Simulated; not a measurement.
# Cl4Se4P2, revPBE with spin-orbit coupling: a self-consistent calculation at fixed positions

Program: an electronic-structure code (development build), plane waves with its own PAW datasets. The cell is a known structure type with other elements put in, at an estimated volume. It was generated, and needn't be a real material.

## Input

Lengths are in Å, energies in eV and positions fractional. Keys for the starting density, mixing and convergence are left out.

```yaml
crystal:
  lattice:
    - [6.375161, 0.0, 0.0]
    - [-3.183243, 5.740365, 0.0]
    - [-2.653944, 1.794633, 6.548023]
  atoms:
    - { symbol: Cl, position: [0.5747, 0.3522, 0.2157] }
    - { symbol: Cl, position: [0.4253, 0.6478, 0.7843] }
    - { symbol: Se, position: [0.9165, 0.1049, 0.6679] }
    - { symbol: Se, position: [0.0835, 0.8951, 0.3321] }
    - { symbol: Cl, position: [0.1603, 0.5113, 0.2164] }
    - { symbol: Cl, position: [0.8397, 0.4887, 0.7836] }
    - { symbol: Se, position: [0.2673, 0.0465, 0.8542] }
    - { symbol: Se, position: [0.7327, 0.9535, 0.1458] }
    - { symbol: P, position: [0.129, 0.2601, 0.9997] }
    - { symbol: P, position: [0.871, 0.7399, 0.0003] }
kpoints:
  mp_grid: { grid: [4, 3, 3], shift: [0.0, 0.5, 0.5] }
magnetization:
  noncollinear: true
  spin_orbit: true
scf:
  occupations: { method: fermi_dirac }
hamiltonian:
  pseudopotentials: { kind: paw_fr }
  xc: revpbe
basis:
  ecutwfc: 420
```

## Result

- Free energy: -27737.0761 eV per cell, -2773.7076 eV per atom (its zero depends on the PAW datasets)
- Energy extrapolated to zero smearing: -27736.9462 eV per cell
- Valence electrons: 102
- k-points at the start of the run: 19
- Spin: spinor wavefunctions, with every site's spin moment under 0.01 μB

Electrons near each atom are the smooth valence density's integral over a sphere (radii in Å: Cl 1.28, Se 1.40, P 1.39). The spheres may overlap, only waves up to 11 Å⁻¹ are summed, and the values aren't ionic charges.

| Atom | Electrons |
|---|---|
| Cl 1 | 6.15 |
| Cl 2 | 6.15 |
| Se 3 | 14.93 |
| Se 4 | 14.93 |
| Cl 5 | 6.15 |
| Cl 6 | 6.15 |
| Se 7 | 14.95 |
| Se 8 | 14.95 |
| P 9 | 4.13 |
| P 10 | 4.13 |

Long-wave Fourier components of the smooth valence density, as its integral over the cell times exp(-iG·r), in electrons:

| h k l | d, Å | Re | Im |
|---|---|---|---|
| 0 0 1 | 6.548 | 16.3 | 0.00 |
| 0 1 0 | 5.536 | 29.9 | 0.00 |
| 1 0 0 | 5.443 | 21.8 | 0.00 |
| 1 -1 -1 | 5.237 | 4.22 | 0.00 |
| 1 -1 0 | 5.008 | 15.1 | 0.00 |
| 0 1 1 | 4.917 | 14.0 | 0.00 |
| 1 0 -1 | 4.717 | -15.0 | 0.00 |
| 1 0 1 | 3.801 | -4.20 | 0.00 |
| 0 1 -1 | 3.765 | -10.5 | 0.00 |
| 1 -1 -2 | 3.542 | -40.0 | 0.00 |
| 1 -1 1 | 3.335 | -1.76 | 0.00 |
| 1 1 0 | 3.281 | 14.3 | 0.00 |
| 1 -2 -1 | 3.275 | 12.1 | 0.00 |
| 0 0 2 | 3.274 | -28.1 | 0.00 |

This state isn't known to be the ground state.
